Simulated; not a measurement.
# Ge2F6, r2SCAN: a self-consistent calculation at fixed positions

Program: an electronic-structure code (development build), plane waves with its own PAW datasets. The cell is a known structure type with other elements put in, then strained and with its atoms displaced. It was generated, and needn't be a real material.

## Input

Lengths are in Å, energies in eV and positions fractional. Keys for the starting density, mixing and convergence are left out.

```yaml
crystal:
  lattice:
    - [5.16558, 0.002588, -0.001073]
    - [-2.580549, 4.479099, -0.002824]
    - [-2.583, 1.488711, 4.61128]
  atoms:
    - { symbol: Ge, position: [0.971692, 0.023545, 0.961035] }
    - { symbol: Ge, position: [0.499507, 0.52383, 0.495524] }
    - { symbol: F, position: [0.148275, 0.291565, 0.229082] }
    - { symbol: F, position: [0.780557, 0.626604, 0.258835] }
    - { symbol: F, position: [0.397196, 0.880846, 0.264072] }
    - { symbol: F, position: [0.833234, 0.742865, 0.750675] }
    - { symbol: F, position: [0.28894, 0.399772, 0.752614] }
    - { symbol: F, position: [0.595067, 0.122732, 0.743122] }
kpoints:
  mp_grid: { grid: [4, 4, 4], shift: [0.0, 0.0, 0.0] }
magnetization:
  spin_polarized: false
scf:
  occupations: { method: fermi_dirac }
  lower_state_search: "off"
hamiltonian:
  pseudopotentials: { kind: paw }
  xc: r2scan
basis:
  ecutwfc: 500
```

## Result

- Free energy: -13464.3935 eV per cell, -1683.0492 eV per atom (its zero depends on the PAW datasets)
- Energy extrapolated to zero smearing: -13464.3894 eV per cell
- Valence electrons: 70
- k-points at the start of the run: 36
- Spin: not polarised

Electrons near each atom are the smooth valence density's integral over a sphere (radii in Å: Ge 1.40, F 0.96). The spheres may overlap, only waves up to 11 Å⁻¹ are summed, and the values aren't ionic charges.

| Atom | Electrons |
|---|---|
| Ge 1 | 13.12 |
| Ge 2 | 13.63 |
| F 3 | 6.73 |
| F 4 | 6.70 |
| F 5 | 6.73 |
| F 6 | 6.78 |
| F 7 | 6.76 |
| F 8 | 6.74 |

Long-wave Fourier components of the smooth valence density, as its integral over the cell times exp(-iG·r), in electrons:

| h k l | d, Å | Re | Im |
|---|---|---|---|
| 0 0 1 | 4.612 | -0.43 | 2.40 |
| 0 1 0 | 4.264 | -2.13 | 0.88 |
| 1 0 0 | 4.258 | -3.68 | 2.08 |
| 1 -1 -1 | 4.256 | 0.65 | -2.21 |
| 1 0 -1 | 3.761 | 27.1 | 1.50 |
| 0 1 1 | 3.758 | 24.5 | -0.96 |
| 1 -1 0 | 3.757 | 25.1 | 4.88 |
| 0 1 -1 | 2.740 | 12.9 | -6.59 |
| 1 -1 -2 | 2.736 | 12.3 | 0.34 |
| 1 0 1 | 2.736 | 13.6 | 0.35 |
| 1 1 0 | 2.587 | 0.39 | 1.27 |
| 1 -2 -1 | 2.585 | 1.87 | 2.43 |
| 2 -1 -1 | 2.583 | 8.34 | 5.63 |
| 1 0 -2 | 2.355 | 3.06 | -1.47 |

This state isn't known to be the ground state.
